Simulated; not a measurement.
# In4Br4, PBE: a self-consistent calculation at fixed positions

Program: an electronic-structure code (development build), plane waves with its own PAW datasets. The cell is strained, with displaced atoms. It was generated, and needn't be a real material.

## Input

Lengths are in Å, energies in eV and positions fractional. Keys for the starting density, mixing and convergence are left out.

```yaml
crystal:
  lattice:
    - [8.745476, -0.077481, -0.052694]
    - [2.24018, -6.139979, -0.131951]
    - [0.027942, -0.090689, -4.654959]
  atoms:
    - { symbol: In, position: [0.19079, 0.213516, 0.782961] }
    - { symbol: In, position: [0.681109, 0.248703, 0.733751] }
    - { symbol: In, position: [0.286148, 0.771325, 0.22359] }
    - { symbol: In, position: [0.802556, 0.767459, 0.25727] }
    - { symbol: Br, position: [0.078123, 0.687344, 0.752062] }
    - { symbol: Br, position: [0.5884, 0.669752, 0.75572] }
    - { symbol: Br, position: [0.41321, 0.327873, 0.279693] }
    - { symbol: Br, position: [0.9357, 0.296797, 0.254318] }
kpoints:
  mp_grid: { grid: [3, 3, 4], shift: [0.0, 0.5, 0.5] }
magnetization:
  spin_polarized: false
scf:
  occupations: { method: cold, width: 0.0501 }
  lower_state_search: "off"
hamiltonian:
  pseudopotentials: { kind: paw }
  xc: pbe
basis:
  ecutwfc: 420
```

## Result

- Free energy: -33528.9751 eV per cell, -4191.1219 eV per atom (its zero depends on the PAW datasets)
- Energy extrapolated to zero smearing: -33528.9751 eV per cell
- Valence electrons: 80
- k-points at the start of the run: 18
- Spin: not polarised

Electrons near each atom are the smooth valence density's integral over a sphere (radii in Å: In 1.40, Br 1.40). The spheres may overlap, only waves up to 11 Å⁻¹ are summed, and the values aren't ionic charges.

| Atom | Electrons |
|---|---|
| In 1 | 11.28 |
| In 2 | 11.34 |
| In 3 | 11.31 |
| In 4 | 11.27 |
| Br 5 | 6.07 |
| Br 6 | 6.11 |
| Br 7 | 6.09 |
| Br 8 | 6.07 |

Long-wave Fourier components of the smooth valence density, as the integral over the cell of the density times exp(-iG·r), in electrons:

| h k l | d, Å | Re | Im |
|---|---|---|---|
| 1 0 0 | 8.189 | 1.12 | -1.05 |
| 0 1 0 | 6.116 | -3.79 | -0.13 |
| 1 1 0 | 6.016 | 1.78 | -0.71 |
| 0 0 1 | 4.652 | 1.43 | -0.02 |
| 1 -1 0 | 4.239 | 1.97 | -3.25 |
| 2 1 0 | 4.140 | -17.3 | -3.43 |
| 2 0 0 | 4.095 | -19.5 | -4.11 |
| 1 0 -1 | 4.049 | 1.95 | -2.37 |
| 1 0 1 | 4.041 | 0.26 | -5.80 |
| 0 1 1 | 3.774 | 21.2 | 0.57 |
| 1 1 1 | 3.747 | 1.18 | -2.21 |
| 0 1 -1 | 3.636 | -19.3 | 1.58 |
| 1 1 -1 | 3.617 | -2.23 | -3.39 |
| 1 2 0 | 3.265 | -3.20 | -1.90 |

This state isn't known to be the ground state.
